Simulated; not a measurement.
# Sn4Ni4Sc4, PBE: a self-consistent calculation at fixed positions

Program: an electronic-structure code (development build), plane waves with its own PAW datasets. The cell is strained, with displaced atoms. It was generated, and needn't be a real material.

## Input

Lengths are in Å, energies in eV and positions fractional. Keys for the starting density, mixing and convergence are left out.

```yaml
crystal:
  lattice:
    - [6.773908, -0.025952, -0.014802]
    - [-0.016974, 4.522198, -0.048478]
    - [-0.016837, -0.084313, 7.813486]
  atoms:
    - { symbol: Sn, position: [0.175155, 0.252142, 0.58017] }
    - { symbol: Sn, position: [0.30353, 0.810234, 0.086202] }
    - { symbol: Sn, position: [0.694265, 0.211383, 0.934215] }
    - { symbol: Sn, position: [0.79572, 0.760198, 0.391406] }
    - { symbol: Ni, position: [0.80679, 0.263049, 0.592047] }
    - { symbol: Ni, position: [0.709707, 0.798106, 0.080467] }
    - { symbol: Ni, position: [0.281733, 0.243045, 0.954797] }
    - { symbol: Ni, position: [0.214376, 0.747148, 0.444681] }
    - { symbol: Sc, position: [0.532653, 0.213713, 0.308424] }
    - { symbol: Sc, position: [0.928617, 0.730013, 0.787612] }
    - { symbol: Sc, position: [0.035268, 0.247172, 0.235512] }
    - { symbol: Sc, position: [0.434334, 0.711068, 0.705059] }
kpoints:
  mp_grid: { grid: [3, 4, 3], shift: [0.0, 0.0, 0.0] }
magnetization:
  spin_polarized: false
scf:
  occupations: { method: fermi_dirac }
  lower_state_search: "off"
hamiltonian:
  pseudopotentials: { kind: paw }
  xc: pbe
basis:
  ecutwfc: 420
```

## Result

- Free energy: -56003.4986 eV per cell, -4666.9582 eV per atom (its zero depends on the PAW datasets)
- Energy extrapolated to zero smearing: -56003.3805 eV per cell
- Valence electrons: 172
- k-points at the start of the run: 19
- Spin: not polarised

Electrons near each atom are the smooth valence density's integral over a sphere (radii in Å: Sn 1.40, Ni 1.38, Sc 1.40). The spheres may overlap, only waves up to 11 Å⁻¹ are summed, and the values aren't ionic charges.

| Atom | Electrons |
|---|---|
| Sn 1 | 12.54 |
| Sn 2 | 12.49 |
| Sn 3 | 12.48 |
| Sn 4 | 12.44 |
| Ni 5 | 17.59 |
| Ni 6 | 17.86 |
| Ni 7 | 17.68 |
| Ni 8 | 17.66 |
| Sc 9 | 9.46 |
| Sc 10 | 9.45 |
| Sc 11 | 9.50 |
| Sc 12 | 9.46 |

Long-wave Fourier components of the smooth valence density, as its integral over the cell times exp(-iG·r), in electrons:

| h k l | d, Å | Re | Im |
|---|---|---|---|
| 0 0 1 | 7.812 | -0.59 | -3.28 |
| 1 0 0 | 6.774 | 2.71 | 0.08 |
| 1 0 -1 | 5.129 | -20.3 | -0.56 |
| 1 0 1 | 5.106 | -20.8 | 5.91 |
| 0 1 0 | 4.521 | 9.92 | -1.25 |
| 0 1 -1 | 3.950 | -4.83 | 6.83 |
| 0 0 2 | 3.906 | 30.9 | -5.93 |
| 0 1 1 | 3.877 | 25.9 | -10.2 |
| 1 -1 0 | 3.774 | -3.33 | 7.04 |
| 1 1 0 | 3.747 | -5.30 | -1.10 |
| 1 -1 1 | 3.419 | 20.5 | -4.48 |
| 1 1 -1 | 3.406 | -28.5 | -3.18 |
| 1 0 -2 | 3.390 | -10.0 | -9.36 |
| 2 0 0 | 3.387 | -55.1 | 4.04 |

This state isn't known to be the ground state.
